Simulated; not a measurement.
# Bi, PBE: a self-consistent calculation at fixed positions

Program: an electronic-structure code (development build), plane waves with its own PAW datasets. The system is an isolated atom, molecule or cluster in a periodic box.

## Input

Lengths are in Å, energies in eV and positions fractional. Keys for the starting density, mixing and convergence are left out.

```yaml
crystal:
  lattice:
    - [10.135526, 0.0, 0.0]
    - [0.0, 9.184282, 0.0]
    - [0.0, 0.0, 10.889663]
  atoms:
    - { symbol: Bi, position: [0.128754, 0.071264, 0.995905] }
kpoints:
  mp_grid: { grid: [1, 1, 1], shift: [0.0, 0.0, 0.0] }
magnetization:
  spin_polarized: false
scf:
  occupations: { method: fermi_dirac }
  lower_state_search: "off"
hamiltonian:
  pseudopotentials: { kind: paw }
  xc: pbe
basis:
  ecutwfc: 420
```

## Result

- Free energy: -12393.0871 eV per cell, -12393.0871 eV per atom (its zero depends on the PAW datasets)
- Energy extrapolated to zero smearing: -12392.8792 eV per cell
- Valence electrons: 15
- k-points at the start of the run: 1
- Spin: not polarised

Electrons near each atom are the smooth valence density's integral over a sphere (radii in Å: Bi 1.40). The spheres may overlap, only waves up to 11 Å⁻¹ are summed, and the values aren't ionic charges.

| Atom | Electrons |
|---|---|
| Bi 1 | 12.64 |

Long-wave Fourier components of the smooth valence density, as its integral over the cell times exp(-iG·r), in electrons:

| h k l | d, Å | Re | Im |
|---|---|---|---|
| 0 0 1 | 10.890 | 14.1 | 0.36 |
| 1 0 0 | 10.136 | 9.65 | -10.1 |
| 0 1 0 | 9.184 | 12.4 | -5.96 |
| 1 0 1 | 7.419 | 9.34 | -9.31 |
| 1 0 -1 | 7.419 | 8.85 | -9.78 |
| 0 1 1 | 7.021 | 11.9 | -5.33 |
| 0 1 -1 | 7.021 | 11.6 | -5.93 |
| 1 1 0 | 6.806 | 3.98 | -12.3 |
| 1 -1 0 | 6.806 | 12.1 | -4.56 |
| 1 1 1 | 5.771 | 4.07 | -11.5 |
| 1 1 -1 | 5.771 | 3.47 | -11.7 |
| 1 -1 1 | 5.771 | 11.5 | -4.02 |
| 1 -1 -1 | 5.771 | 11.3 | -4.61 |
| 0 0 2 | 5.445 | 11.9 | 0.61 |

This state isn't known to be the ground state.
